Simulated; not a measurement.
# Na8Cl8Br, RPBE: a self-consistent calculation at fixed positions

Program: an electronic-structure code (development build), plane waves with its own PAW datasets. The cell is a crystal's, with a point defect. It was generated, and needn't be a real material.

## Input

Lengths are in Å, energies in eV and positions fractional. Keys for the starting density, mixing and convergence are left out.

```yaml
crystal:
  lattice:
    - [-2.875096, 5.684455, 2.875593]
    - [5.675119, -0.044656, 5.765424]
    - [5.682051, 5.676179, -0.051588]
  atoms:
    - { symbol: Na, position: [0.980944, 0.994919, 0.001772] }
    - { symbol: Na, position: [0.017326, 0.987706, 0.501363] }
    - { symbol: Na, position: [0.008764, 0.515069, 0.007059] }
    - { symbol: Na, position: [0.99352, 0.486667, 0.505791] }
    - { symbol: Na, position: [0.504259, 0.744715, 0.988946] }
    - { symbol: Na, position: [0.519544, 0.78429, 0.479459] }
    - { symbol: Na, position: [0.483286, 0.250009, 0.993111] }
    - { symbol: Na, position: [0.489955, 0.254269, 0.494133] }
    - { symbol: Cl, position: [0.235945, 0.379079, 0.251763] }
    - { symbol: Cl, position: [0.246981, 0.371263, 0.749523] }
    - { symbol: Cl, position: [0.235814, 0.861721, 0.252249] }
    - { symbol: Cl, position: [0.240058, 0.882185, 0.750583] }
    - { symbol: Cl, position: [0.747817, 0.142857, 0.236217] }
    - { symbol: Cl, position: [0.747229, 0.128328, 0.751004] }
    - { symbol: Cl, position: [0.746625, 0.630311, 0.251356] }
    - { symbol: Cl, position: [0.732336, 0.616591, 0.768779] }
    - { symbol: Br, position: [0.464199, 0.551853, 0.85641] }
kpoints:
  mp_grid: { grid: [3, 3, 3], shift: [0.5, 0.5, 0.0] }
magnetization:
  spin_polarized: false
scf:
  occupations: { method: fermi_dirac }
  lower_state_search: "off"
hamiltonian:
  pseudopotentials: { kind: paw }
  xc: rpbe
total_charge: -1
basis:
  ecutwfc: 420
```

## Result

- Free energy: -23377.9977 eV per cell, -1375.1763 eV per atom (its zero depends on the PAW datasets)
- Energy extrapolated to zero smearing: -23377.9536 eV per cell
- Valence electrons: 136
- k-points at the start of the run: 14
- Spin: not polarised

Electrons near each atom are the smooth valence density's integral over a sphere (radii in Å: Na 1.40, Cl 1.28, Br 1.40). The spheres may overlap, only waves up to 11 Å⁻¹ are summed, and the values aren't ionic charges.

| Atom | Electrons |
|---|---|
| Na 1 | 8.26 |
| Na 2 | 8.27 |
| Na 3 | 8.31 |
| Na 4 | 8.27 |
| Na 5 | 8.49 |
| Na 6 | 8.33 |
| Na 7 | 8.67 |
| Na 8 | 8.24 |
| Cl 9 | 6.33 |
| Cl 10 | 6.32 |
| Cl 11 | 6.27 |
| Cl 12 | 6.30 |
| Cl 13 | 6.27 |
| Cl 14 | 6.28 |
| Cl 15 | 6.28 |
| Cl 16 | 6.95 |
| Br 17 | 7.41 |

Long-wave Fourier components of the smooth valence density, as its integral over the cell times exp(-iG·r), in electrons:

| h k l | d, Å | Re | Im |
|---|---|---|---|
| 0 1 0 | 6.967 | -5.27 | 2.19 |
| 0 1 1 | 6.849 | -5.45 | -1.20 |
| 0 0 1 | 6.638 | 4.75 | 4.15 |
| 1 0 0 | 6.617 | -4.95 | -1.75 |
| 1 0 1 | 5.691 | -2.25 | -4.38 |
| 1 -1 0 | 5.245 | 5.37 | 1.87 |
| 1 1 1 | 5.228 | 6.08 | 6.94 |
| 1 1 0 | 4.449 | 2.42 | 0.72 |
| 1 -1 -1 | 4.397 | 4.91 | -1.31 |
| 1 0 -1 | 4.076 | -4.04 | 4.29 |
| 0 2 1 | 4.044 | 3.96 | -4.54 |
| 0 1 -1 | 3.914 | -4.27 | 4.56 |
| 1 -1 1 | 3.882 | 2.59 | 6.68 |
| 0 1 2 | 3.851 | -1.76 | -3.29 |

This state isn't known to be the ground state.
